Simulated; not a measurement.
# Ba2Al2F8, r2SCAN: a self-consistent calculation at fixed positions

Program: an electronic-structure code (development build), plane waves with its own PAW datasets. The cell is a known structure type with other elements put in, at an estimated volume. It was generated, and needn't be a real material.

## Input

Lengths are in Å, energies in eV and positions fractional. Keys for the starting density, mixing and convergence are left out.

```yaml
crystal:
  lattice:
    - [4.193544, 0.0, 0.0]
    - [2.096772, -7.504163, 0.0]
    - [0.0, 0.0, -5.964862]
  atoms:
    - { symbol: Ba, position: [0.84416, 0.31168, 0.5459] }
    - { symbol: Ba, position: [0.15584, 0.68832, 0.0459] }
    - { symbol: Al, position: [0.4159, 0.1682, 0.0] }
    - { symbol: Al, position: [0.5841, 0.8318, 0.5] }
    - { symbol: F, position: [0.3366, 0.3268, 0.279] }
    - { symbol: F, position: [0.6634, 0.6732, 0.779] }
    - { symbol: F, position: [0.3009, 0.3982, 0.804] }
    - { symbol: F, position: [0.6991, 0.6018, 0.304] }
    - { symbol: F, position: [0.4632, 0.0736, 0.6625] }
    - { symbol: F, position: [0.5368, 0.9264, 0.1625] }
    - { symbol: F, position: [0.9216, 0.1568, 0.981] }
    - { symbol: F, position: [0.0784, 0.8432, 0.481] }
kpoints:
  mp_grid: { grid: [5, 3, 3], shift: [0.5, 0.5, 0.5] }
magnetization:
  spin_polarized: false
scf:
  occupations: { method: cold, width: 0.0189 }
  lower_state_search: "off"
hamiltonian:
  pseudopotentials: { kind: paw }
  xc: r2scan
total_charge: -1
basis:
  ecutwfc: 500
```

## Result

- Free energy: -19494.3111 eV per cell, -1624.5259 eV per atom (its zero depends on the PAW datasets)
- Energy extrapolated to zero smearing: -19494.3108 eV per cell
- Valence electrons: 83
- k-points at the start of the run: 16
- Spin: not polarised

Electrons near each atom are the smooth valence density's integral over a sphere (radii in Å: Ba 1.40, Al 1.40, F 0.96). The spheres may overlap, only waves up to 11 Å⁻¹ are summed, and the values aren't ionic charges.

| Atom | Electrons |
|---|---|
| Ba 1 | 7.39 |
| Ba 2 | 7.39 |
| Al 3 | 2.31 |
| Al 4 | 2.31 |
| F 5 | 6.76 |
| F 6 | 6.76 |
| F 7 | 6.77 |
| F 8 | 6.77 |
| F 9 | 6.76 |
| F 10 | 6.76 |
| F 11 | 6.73 |
| F 12 | 6.73 |

Long-wave Fourier components of the smooth valence density, as its integral over the cell times exp(-iG·r), in electrons:

| h k l | d, Å | Re | Im |
|---|---|---|---|
| 0 1 0 | 7.504 | -1.41 | 0.00 |
| 0 1 1 | 4.669 | 5.34 | 0.19 |
| 0 1 -1 | 4.669 | -5.34 | 0.19 |
| 1 0 0 | 4.039 | -7.43 | 0.00 |
| 1 1 0 | 4.039 | -7.42 | 0.00 |
| 0 2 0 | 3.752 | -8.60 | 0.00 |
| 1 0 1 | 3.344 | 0.29 | -2.21 |
| 1 0 -1 | 3.344 | -0.29 | -2.21 |
| 1 1 1 | 3.344 | -0.29 | 2.22 |
| 1 1 -1 | 3.344 | 0.29 | 2.22 |
| 1 2 0 | 3.214 | 5.47 | 0.00 |
| 1 -1 0 | 3.214 | 5.47 | 0.00 |
| 0 2 1 | 3.176 | 6.39 | -9.74 |
| 0 2 -1 | 3.176 | -6.39 | -9.74 |

This state isn't known to be the ground state.
